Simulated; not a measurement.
# ThAs, PBE: a self-consistent calculation at fixed positions

Program: an electronic-structure code (development build), plane waves with its own PAW datasets. The cell is a known structure type with other elements put in, at an estimated volume. It was generated, and needn't be a real material.

## Input

Lengths are in Å, energies in eV and positions fractional. Keys for the starting density, mixing and convergence are left out.

```yaml
crystal:
  lattice:
    - [0.0, 2.948604, 2.948604]
    - [2.948604, 0.0, 2.948604]
    - [2.948604, 2.948604, 0.0]
  atoms:
    - { symbol: Th, position: [0.0, 0.0, 0.0] }
    - { symbol: As, position: [0.5, 0.5, 0.5] }
kpoints:
  mp_grid: { grid: [5, 5, 5], shift: [0.0, 0.0, 0.0] }
magnetization:
  spin_polarized: false
scf:
  occupations: { method: fermi_dirac }
  lower_state_search: "off"
hamiltonian:
  pseudopotentials: { kind: paw }
  xc: pbe
basis:
  ecutwfc: 420
```

## Result

- Free energy: -18092.5832 eV per cell, -9046.2916 eV per atom (its zero depends on the PAW datasets)
- Energy extrapolated to zero smearing: -18092.5629 eV per cell
- Valence electrons: 27
- k-points at the start of the run: 10
- Spin: not polarised

Electrons near each atom are the smooth valence density's integral over a sphere (radii in Å: Th 1.40, As 1.40). The spheres may overlap, only waves up to 11 Å⁻¹ are summed, and the values aren't ionic charges.

| Atom | Electrons |
|---|---|
| Th 1 | 8.59 |
| As 2 | 14.40 |

Long-wave Fourier components of the smooth valence density, as its integral over the cell times exp(-iG·r), in electrons:

| h k l | d, Å | Re | Im |
|---|---|---|---|
| 0 1 0 | 3.405 | -6.14 | 0.00 |
| 1 0 0 | 3.405 | -6.14 | 0.00 |
| 0 0 1 | 3.405 | -6.14 | 0.00 |
| 1 1 1 | 3.405 | -6.14 | 0.00 |
| 0 1 1 | 2.949 | 13.6 | 0.00 |
| 1 0 1 | 2.949 | 13.6 | 0.00 |
| 1 1 0 | 2.949 | 13.6 | 0.00 |
| 0 1 -1 | 2.085 | 8.72 | 0.00 |
| 1 0 -1 | 2.085 | 8.72 | 0.00 |
| 1 1 2 | 2.085 | 8.72 | 0.00 |
| 1 2 1 | 2.085 | 8.72 | 0.00 |
| 1 -1 0 | 2.085 | 8.72 | 0.00 |
| 2 1 1 | 2.085 | 8.72 | 0.00 |
| 0 2 1 | 1.778 | -5.75 | 0.00 |

This state isn't known to be the ground state.
